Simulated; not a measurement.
# KMgF3, PBE: a self-consistent calculation at fixed positions

Program: an electronic-structure code (development build), plane waves with its own PAW datasets. The cell is strained, with displaced atoms. It was generated, and needn't be a real material.

## Input

Lengths are in Å, energies in eV and positions fractional. Keys for the starting density, mixing and convergence are left out.

```yaml
crystal:
  lattice:
    - [3.979334, 0.000141, -0.003813]
    - [0.000141, 3.979954, -0.000517]
    - [-0.003813, -0.000517, 3.97178]
  atoms:
    - { symbol: K, position: [0.503632, 0.453132, 0.530447] }
    - { symbol: Mg, position: [0.99498, 0.94457, 0.967113] }
    - { symbol: F, position: [0.458793, 0.995879, 0.017265] }
    - { symbol: F, position: [0.97523, 0.461898, 0.990063] }
    - { symbol: F, position: [0.981873, 0.988234, 0.5096] }
kpoints:
  mp_grid: { grid: [5, 5, 5], shift: [0.5, 0.0, 0.0] }
magnetization:
  spin_polarized: false
scf:
  occupations: { method: fermi_dirac }
  lower_state_search: "off"
hamiltonian:
  pseudopotentials: { kind: paw }
  xc: pbe
basis:
  ecutwfc: 420
```

## Result

- Free energy: -5894.3307 eV per cell, -1178.8661 eV per atom (its zero depends on the PAW datasets)
- Energy extrapolated to zero smearing: -5894.3307 eV per cell
- Valence electrons: 40
- k-points at the start of the run: 63
- Spin: not polarised

Electrons near each atom are the smooth valence density's integral over a sphere (radii in Å: K 1.40, Mg 1.40, F 0.96). The spheres may overlap, only waves up to 11 Å⁻¹ are summed, and the values aren't ionic charges.

| Atom | Electrons |
|---|---|
| K 1 | 7.89 |
| Mg 2 | 10.16 |
| F 3 | 6.77 |
| F 4 | 6.77 |
| F 5 | 6.78 |

Long-wave Fourier components of the smooth valence density, as its integral over the cell times exp(-iG·r), in electrons:

| h k l | d, Å | Re | Im |
|---|---|---|---|
| 0 1 0 | 3.980 | 7.77 | 0.01 |
| 1 0 0 | 3.979 | 7.91 | 0.45 |
| 0 0 1 | 3.972 | 7.73 | 2.90 |
| 1 1 0 | 2.814 | 6.17 | 1.26 |
| 1 -1 0 | 2.814 | 5.88 | -4.24 |
| 1 0 -1 | 2.814 | 6.54 | -2.80 |
| 0 1 -1 | 2.812 | 5.76 | 2.24 |
| 0 1 1 | 2.811 | 5.45 | 2.04 |
| 1 0 1 | 2.808 | 5.92 | 0.69 |
| 1 1 -1 | 2.298 | -10.2 | -5.01 |
| 1 -1 -1 | 2.297 | -11.8 | -4.05 |
| 1 -1 1 | 2.295 | -10.8 | 0.73 |
| 1 1 1 | 2.295 | -11.7 | -0.25 |
| 0 2 0 | 1.990 | 18.3 | 7.95 |

This state isn't known to be the ground state.
